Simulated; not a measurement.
# F12Sn2Cu2, PBE +U: a self-consistent calculation at fixed positions

Program: an electronic-structure code (development build), plane waves with its own PAW datasets. The cell matches entry 8103869 of the Crystallography Open Database, at 1.029 times its volume per atom.

## Input

Lengths are in Å, energies in eV and positions fractional. Keys for the starting density, mixing and convergence are left out.

```yaml
crystal:
  lattice:
    - [3.26932857, 4.61860684, 0.0]
    - [7.84065288, -4.61860684, 0.0]
    - [-0.2335862, -3.09824737, 4.30945339]
  atoms:
    - { symbol: F, position: [0.433, 0.315, 0.871] }
    - { symbol: F, position: [0.933, 0.815, 0.871] }
    - { symbol: F, position: [0.067, 0.185, 0.129] }
    - { symbol: F, position: [0.567, 0.685, 0.129] }
    - { symbol: F, position: [0.3065, 0.4305, 0.266] }
    - { symbol: F, position: [0.8065, 0.9305, 0.266] }
    - { symbol: F, position: [0.1935, 0.0695, 0.734] }
    - { symbol: F, position: [0.6935, 0.5695, 0.734] }
    - { symbol: Sn, position: [0.25, 0.25, 0.5] }
    - { symbol: Sn, position: [0.75, 0.75, 0.5] }
    - { symbol: Cu, position: [0.0, 0.0, 0.0], spin: 1.0 }
    - { symbol: Cu, position: [0.5, 0.5, 0.0], spin: -1.0 }
    - { symbol: F, position: [0.3735, 0.8765, 0.364] }
    - { symbol: F, position: [0.8735, 0.3765, 0.364] }
    - { symbol: F, position: [0.1265, 0.6235, 0.636] }
    - { symbol: F, position: [0.6265, 0.1235, 0.636] }
kpoints:
  mp_grid: { grid: [4, 2, 4], shift: [0.0, 0.5, 0.0] }
magnetization:
  spin_polarized: true
scf:
  occupations: { method: fermi_dirac }
hamiltonian:
  pseudopotentials: { kind: paw }
  xc: pbe
  hubbard:
    projectors: all-electron-ortho-atomic
    sites: [{ species: Cu, l: d, u: 7.57, j: 0.44 }]
basis:
  ecutwfc: 420
```

## Result

- Free energy: -34997.5010 eV per cell, -2187.3438 eV per atom (its zero depends on the PAW datasets)
- Energy extrapolated to zero smearing: -34997.5010 eV per cell
- Valence electrons: 150
- k-points at the start of the run: 16
- Spin: collinear
- Total spin moment of the cell: about 0.0 μB

Electrons near each atom are the smooth valence density's integral over a sphere (radii in Å: F 0.96, Sn 1.40, Cu 1.40). The spheres may overlap, only waves up to 11 Å⁻¹ are summed, and the values aren't ionic charges. The spin moments are the program's own, from other spheres that don't overlap.

| Atom | Electrons | Spin moment, μB |
|---|---|---|
| F 1 | 6.74 | -0.03 |
| F 2 | 6.74 | 0.03 |
| F 3 | 6.74 | 0.03 |
| F 4 | 6.74 | -0.03 |
| F 5 | 6.73 | 0.00 |
| F 6 | 6.73 | 0.00 |
| F 7 | 6.73 | 0.00 |
| F 8 | 6.73 | 0.00 |
| Sn 9 | 12.88 | 0.00 |
| Sn 10 | 12.88 | 0.00 |
| Cu 11 | 18.54 | 0.84 |
| Cu 12 | 18.54 | -0.84 |
| F 13 | 6.74 | 0.03 |
| F 14 | 6.74 | -0.03 |
| F 15 | 6.74 | -0.03 |
| F 16 | 6.74 | 0.03 |

Long-wave Fourier components of the smooth valence density, as its integral over the cell times exp(-iG·r), in electrons:

| h k l | d, Å | Re | Im |
|---|---|---|---|
| 1 1 0 | 4.673 | 9.62 | 0.00 |
| 1 -1 -1 | 4.356 | 10.1 | 0.00 |
| 0 0 1 | 4.309 | 10.5 | 0.00 |
| 0 2 0 | 4.251 | 11.7 | 0.00 |
| 1 1 -1 | 3.911 | 62.1 | 0.00 |
| 1 -1 0 | 3.750 | 60.4 | 0.00 |
| 0 2 1 | 3.748 | 60.1 | 0.00 |
| 2 0 -1 | 2.819 | 36.3 | 0.00 |
| 1 3 0 | 2.761 | 31.2 | 0.00 |
| 1 1 1 | 2.733 | 32.2 | 0.00 |
| 1 -1 -2 | 2.654 | 18.2 | 0.00 |
| 0 2 -1 | 2.607 | 10.2 | 0.00 |
| 1 -3 -1 | 2.576 | 11.4 | 0.00 |
| 2 2 -1 | 2.436 | 16.5 | 0.00 |

This state isn't known to be the ground state.
